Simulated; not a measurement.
# C4O4, a composed functional: a self-consistent calculation at fixed positions

Program: an electronic-structure code (development build), plane waves with its own PAW datasets. The cell is strained, with displaced atoms. It was generated, and needn't be a real material.

## Input

Lengths are in Å, energies in eV and positions fractional. Keys for the starting density, mixing and convergence are left out.

```yaml
crystal:
  lattice:
    - [5.39143071, -0.03362412, 0.08963641]
    - [-0.03362412, 5.59107282, -0.01658754]
    - [0.08963641, -0.01658754, 5.73831983]
  atoms:
    - { symbol: C, position: [0.96518892, 0.95895518, 0.96494683] }
    - { symbol: C, position: [0.54069398, 0.03205125, 0.45983711] }
    - { symbol: C, position: [0.471371, 0.53430225, 0.03974815] }
    - { symbol: C, position: [0.05439146, 0.44468555, 0.53744357] }
    - { symbol: O, position: [0.05490684, 0.0629647, 0.06498879] }
    - { symbol: O, position: [0.44131383, 0.929442, 0.55217065] }
    - { symbol: O, position: [0.56960171, 0.42768535, 0.92381385] }
    - { symbol: O, position: [0.93204054, 0.5712344, 0.43677658] }
kpoints:
  mp_grid: { grid: [4, 3, 3], shift: [0.5, 0.5, 0.5] }
magnetization:
  spin_polarized: false
scf:
  occupations: { method: fermi_dirac }
  lower_state_search: "off"
hamiltonian:
  pseudopotentials: { kind: paw }
  xc: { exchange: { b88: 0.27, slater: 0.73 }, correlation: pbesol }
basis:
  ecutwfc: 420
```

## Result

- Free energy: -3169.3369 eV per cell, -396.1671 eV per atom (its zero depends on the PAW datasets)
- Energy extrapolated to zero smearing: -3169.3369 eV per cell
- Valence electrons: 40
- k-points at the start of the run: 18
- Spin: not polarised

Electrons near each atom are the smooth valence density's integral over a sphere (radii in Å: C 1.06, O 0.95). The spheres may overlap, only waves up to 11 Å⁻¹ are summed, and the values aren't ionic charges.

| Atom | Electrons |
|---|---|
| C 1 | 5.83 |
| C 2 | 5.95 |
| C 3 | 5.34 |
| C 4 | 4.64 |
| O 5 | 6.37 |
| O 6 | 6.42 |
| O 7 | 6.19 |
| O 8 | 5.94 |

Long-wave Fourier components of the smooth valence density, as its integral over the cell times exp(-iG·r), in electrons:

| h k l | d, Å | Re | Im |
|---|---|---|---|
| 0 0 1 | 5.736 | -0.34 | -0.20 |
| 0 1 0 | 5.591 | 0.30 | -0.01 |
| 1 0 0 | 5.389 | -0.07 | 0.67 |
| 0 1 -1 | 4.015 | -0.46 | -4.04 |
| 0 1 1 | 3.993 | 0.41 | -5.42 |
| 1 0 1 | 3.992 | 0.55 | -3.96 |
| 1 -1 0 | 3.904 | 0.42 | -4.01 |
| 1 0 -1 | 3.866 | 0.81 | 4.78 |
| 1 1 0 | 3.857 | 0.28 | -4.07 |
| 1 -1 1 | 3.269 | 22.4 | -1.31 |
| 1 1 1 | 3.229 | 22.6 | 1.55 |
| 1 -1 -1 | 3.187 | 21.6 | -0.26 |
| 1 1 -1 | 3.172 | 22.6 | -1.01 |
| 0 0 2 | 2.868 | 18.8 | 0.80 |

This state isn't known to be the ground state.
